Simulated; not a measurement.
# Rh2Zr4, r2SCAN: a self-consistent calculation at fixed positions

Program: an electronic-structure code (development build), plane waves with its own PAW datasets. The cell matches entry 1524522 of the Crystallography Open Database, at 1.037 times its volume per atom.

## Input

Lengths are in Å, energies in eV and positions fractional. Keys for the starting density, mixing and convergence are left out.

```yaml
crystal:
  lattice:
    - [-3.287231, 3.287231, 2.83635002]
    - [3.287231, -3.287231, 2.83635002]
    - [3.287231, 3.287231, -2.83635002]
  atoms:
    - { symbol: Rh, position: [0.25, 0.25, 0.0] }
    - { symbol: Rh, position: [0.75, 0.75, 0.0] }
    - { symbol: Zr, position: [0.6667, 0.1667, 0.8334] }
    - { symbol: Zr, position: [0.1667, 0.3333, 0.5] }
    - { symbol: Zr, position: [0.3333, 0.8333, 0.1666] }
    - { symbol: Zr, position: [0.8333, 0.6667, 0.5] }
kpoints:
  mp_grid: { grid: [4, 4, 4], shift: [0.5, 0.5, 0.5] }
magnetization:
  spin_polarized: false
scf:
  occupations: { method: methfessel_paxton, width: 0.0308 }
hamiltonian:
  pseudopotentials: { kind: paw }
  xc: r2scan
basis:
  ecutwfc: 500
```

## Result

- Free energy: -29614.1634 eV per cell, -4935.6939 eV per atom (its zero depends on the PAW datasets)
- Energy extrapolated to zero smearing: -29614.1636 eV per cell
- Valence electrons: 82
- k-points at the start of the run: 11
- Spin: not polarised

Electrons near each atom are the smooth valence density's integral over a sphere (radii in Å: Rh 1.40, Zr 1.40). The spheres may overlap, only waves up to 11 Å⁻¹ are summed, and the values aren't ionic charges.

| Atom | Electrons |
|---|---|
| Rh 1 | 16.48 |
| Rh 2 | 16.48 |
| Zr 3 | 9.97 |
| Zr 4 | 9.97 |
| Zr 5 | 9.97 |
| Zr 6 | 9.97 |

Long-wave Fourier components of the smooth valence density, as its integral over the cell times exp(-iG·r), in electrons:

| h k l | d, Å | Re | Im |
|---|---|---|---|
| 0 0 1 | 4.649 | 19.2 | 0.00 |
| 1 -1 0 | 4.649 | 19.2 | 0.00 |
| 1 -1 1 | 3.287 | 10.1 | 0.00 |
| 1 -1 -1 | 3.287 | 10.1 | 0.00 |
| 1 1 -1 | 2.836 | 1.35 | 0.00 |
| 0 1 1 | 2.610 | 14.7 | 0.00 |
| 0 1 -2 | 2.610 | -14.7 | 0.00 |
| 1 0 1 | 2.610 | -14.7 | 0.00 |
| 1 0 -2 | 2.610 | 14.7 | 0.00 |
| 1 -2 0 | 2.610 | -14.7 | 0.00 |
| 1 -2 1 | 2.610 | 14.7 | 0.00 |
| 2 -1 0 | 2.610 | 14.7 | 0.00 |
| 2 -1 -1 | 2.610 | -14.7 | 0.00 |
| 0 2 -1 | 2.421 | -21.5 | 0.00 |

This state isn't known to be the ground state.
